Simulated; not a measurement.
# Tl2Tb4, a composed functional: a self-consistent calculation at fixed positions

Program: an electronic-structure code (development build), plane waves with its own PAW datasets. The cell is a known structure type with other elements put in, at an estimated volume. It was generated, and needn't be a real material.

## Input

Lengths are in Å, energies in eV and positions fractional. Keys for the starting density, mixing and convergence are left out.

```yaml
crystal:
  lattice:
    - [2.687688, 4.655211, 0.0]
    - [-2.687688, 4.655211, 0.0]
    - [0.0, 0.0, 6.705531]
  atoms:
    - { symbol: Tl, position: [0.3333, 0.3334, 0.25] }
    - { symbol: Tl, position: [0.6666, 0.6667, 0.75] }
    - { symbol: Tb, position: [0.3333, 0.3334, 0.75] }
    - { symbol: Tb, position: [0.6666, 0.6667, 0.25] }
    - { symbol: Tb, position: [0.0, 0.0, 0.0] }
    - { symbol: Tb, position: [0.0, 0.0, 0.5] }
kpoints:
  mp_grid: { grid: [4, 4, 3], shift: [0.0, 0.0, 0.5] }
magnetization:
  spin_polarized: false
scf:
  occupations: { method: fermi_dirac }
  lower_state_search: "off"
hamiltonian:
  pseudopotentials: { kind: paw }
  xc: { exchange: { pbe: 0.68, rpw86: 0.32 }, correlation: lyp }
basis:
  ecutwfc: 420
```

## Result

- Free energy: -62717.0325 eV per cell, -10452.8387 eV per atom (its zero depends on the PAW datasets)
- Energy extrapolated to zero smearing: -62716.1090 eV per cell
- Valence electrons: 102
- k-points at the start of the run: 14
- Spin: not polarised

Electrons near each atom are the smooth valence density's integral over a sphere (radii in Å: Tl 1.40, Tb 1.40). The spheres may overlap, only waves up to 11 Å⁻¹ are summed, and the values aren't ionic charges.

| Atom | Electrons |
|---|---|
| Tl 1 | 11.50 |
| Tl 2 | 11.50 |
| Tb 3 | 16.94 |
| Tb 4 | 16.94 |
| Tb 5 | 16.91 |
| Tb 6 | 16.91 |

Long-wave Fourier components of the smooth valence density, as its integral over the cell times exp(-iG·r), in electrons:

| h k l | d, Å | Re | Im |
|---|---|---|---|
| 0 1 0 | 4.655 | 5.15 | 0.01 |
| 1 0 0 | 4.655 | 5.15 | -0.01 |
| 1 1 0 | 4.655 | 5.16 | 0.00 |
| 0 1 1 | 3.824 | 8.55 | 0.00 |
| 0 1 -1 | 3.824 | -8.55 | 0.00 |
| 1 0 1 | 3.824 | 8.55 | 0.00 |
| 1 0 -1 | 3.824 | -8.55 | 0.00 |
| 1 1 1 | 3.824 | -8.55 | 0.00 |
| 1 1 -1 | 3.824 | 8.55 | 0.00 |
| 0 0 2 | 3.353 | -15.7 | 0.00 |
| 0 1 2 | 2.721 | 38.4 | -0.01 |
| 0 1 -2 | 2.721 | 38.4 | -0.01 |
| 1 0 2 | 2.721 | 38.4 | 0.01 |
| 1 0 -2 | 2.721 | 38.4 | 0.01 |

A later search on this cell and these settings reached a state 21 meV per atom lower, so the state above isn't the ground state.
